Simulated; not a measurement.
# NbP, LDA +U: a self-consistent calculation at fixed positions

Program: an electronic-structure code (development build), plane waves with its own PAW datasets. The cell is a known structure type with other elements put in, at an estimated volume. It was generated, and needn't be a real material.

## Input

Lengths are in Å, energies in eV and positions fractional. Keys for the starting density, mixing and convergence are left out.

```yaml
crystal:
  lattice:
    - [0.0, 2.86776404, 2.86776404]
    - [2.86776404, 0.0, 2.86776404]
    - [2.86776404, 2.86776404, 0.0]
  atoms:
    - { symbol: Nb, position: [0.0, 0.0, 0.0], spin: 2.0 }
    - { symbol: P, position: [0.25, 0.25, 0.25] }
kpoints:
  mp_grid: { grid: [5, 5, 5], shift: [0.0, 0.0, 0.0] }
magnetization:
  spin_polarized: true
scf:
  occupations: { method: gaussian, width: 0.0235 }
  lower_state_search: "off"
hamiltonian:
  pseudopotentials: { kind: paw }
  xc: lda
  hubbard:
    projectors: all-electron-ortho-atomic
    sites: [{ species: Nb, l: d, u_eff: 1.66 }]
basis:
  ecutwfc: 420
```

## Result

- Free energy: -5166.4235 eV per cell, -2583.2117 eV per atom (its zero depends on the PAW datasets)
- Energy extrapolated to zero smearing: -5166.4235 eV per cell
- Valence electrons: 18
- k-points at the start of the run: 10
- Spin: collinear
- Total spin moment of the cell: about 1.3 μB

Electrons near each atom are the smooth valence density's integral over a sphere (radii in Å: Nb 1.40, P 1.39). The spheres may overlap, only waves up to 11 Å⁻¹ are summed, and the values aren't ionic charges. The spin moments are the program's own, from other spheres that don't overlap.

| Atom | Electrons | Spin moment, μB |
|---|---|---|
| Nb 1 | 11.29 | 0.85 |
| P 2 | 4.83 | -0.04 |

Eigenvalues of the Hubbard occupation matrices (spin up; spin down):

- Nb 1 4d: 0.54 0.54 0.54 0.60 0.60; 0.13 0.13 0.37 0.37 0.37

Long-wave Fourier components of the smooth valence density, as its integral over the cell times exp(-iG·r), in electrons:

| h k l | d, Å | Re | Im |
|---|---|---|---|
| 0 0 1 | 3.311 | 7.43 | -2.21 |
| 0 1 0 | 3.311 | 7.43 | -2.21 |
| 1 0 0 | 3.311 | 7.43 | -2.21 |
| 1 1 1 | 3.311 | 7.43 | 2.21 |
| 0 1 1 | 2.868 | 4.79 | 0.00 |
| 1 0 1 | 2.868 | 4.79 | 0.00 |
| 1 1 0 | 2.868 | 4.79 | 0.00 |
| 0 1 -1 | 2.028 | 4.24 | 0.00 |
| 1 0 -1 | 2.028 | 4.24 | 0.00 |
| 1 1 2 | 2.028 | 4.24 | 0.00 |
| 1 2 1 | 2.028 | 4.24 | 0.00 |
| 1 -1 0 | 2.028 | 4.24 | 0.00 |
| 2 1 1 | 2.028 | 4.24 | 0.00 |
| 0 1 2 | 1.729 | 2.70 | -0.07 |

This state isn't known to be the ground state.
